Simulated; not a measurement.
# Si2Pt2La, LDA with spin-orbit coupling: a self-consistent calculation at fixed positions

Program: an electronic-structure code (development build), plane waves with its own PAW datasets. The cell matches entry 1538217 of the Crystallography Open Database, at 1.046 times its volume per atom.

## Input

Lengths are in Å, energies in eV and positions fractional. Keys for the starting density, mixing and convergence are left out.

```yaml
crystal:
  lattice:
    - [0.0, 4.352352, 0.0]
    - [4.352352, 0.0, 0.0]
    - [2.176176, 2.176176, -4.988895]
  atoms:
    - { symbol: Si, position: [0.375, 0.375, 0.25] }
    - { symbol: Si, position: [0.625, 0.625, 0.75] }
    - { symbol: Pt, position: [0.75, 0.25, 0.5] }
    - { symbol: Pt, position: [0.25, 0.75, 0.5] }
    - { symbol: La, position: [0.0, 0.0, 0.0] }
kpoints:
  mp_grid: { grid: [5, 5, 4], shift: [0.5, 0.5, 0.0] }
magnetization:
  noncollinear: true
  spin_orbit: true
scf:
  occupations: { method: gaussian, width: 0.13 }
hamiltonian:
  pseudopotentials: { kind: paw_fr }
  xc: lda
basis:
  ecutwfc: 420
```

## Result

- Free energy: -31860.1663 eV per cell, -6372.0333 eV per atom (its zero depends on the PAW datasets)
- Energy extrapolated to zero smearing: -31860.1508 eV per cell
- Valence electrons: 55
- k-points at the start of the run: 33
- Spin: spinor wavefunctions, with every site's spin moment under 0.01 μB

Electrons near each atom are the smooth valence density's integral over a sphere (radii in Å: Si 1.40, Pt 1.40, La 1.40). The spheres may overlap, only waves up to 11 Å⁻¹ are summed, and the values aren't ionic charges.

| Atom | Electrons |
|---|---|
| Si 1 | 3.59 |
| Si 2 | 3.59 |
| Pt 3 | 17.12 |
| Pt 4 | 17.12 |
| La 5 | 8.19 |

Long-wave Fourier components of the smooth valence density, as its integral over the cell times exp(-iG·r), in electrons:

| h k l | d, Å | Re | Im |
|---|---|---|---|
| 0 0 1 | 4.989 | -22.3 | 0.00 |
| 0 1 0 | 3.989 | 3.19 | 0.00 |
| 0 1 1 | 3.989 | 3.20 | 0.00 |
| 1 0 0 | 3.989 | 3.19 | 0.00 |
| 1 0 1 | 3.989 | 3.20 | 0.00 |
| 1 1 1 | 3.078 | -15.9 | 0.00 |
| 1 -1 0 | 3.078 | -15.9 | 0.00 |
| 0 1 2 | 2.643 | 4.05 | 0.00 |
| 0 1 -1 | 2.643 | 4.03 | 0.00 |
| 1 0 2 | 2.643 | 4.05 | 0.00 |
| 1 0 -1 | 2.643 | 4.03 | 0.00 |
| 1 1 0 | 2.619 | 21.9 | 0.00 |
| 1 1 2 | 2.619 | 21.8 | 0.00 |
| 1 -1 1 | 2.619 | 21.8 | 0.00 |

This state isn't known to be the ground state.
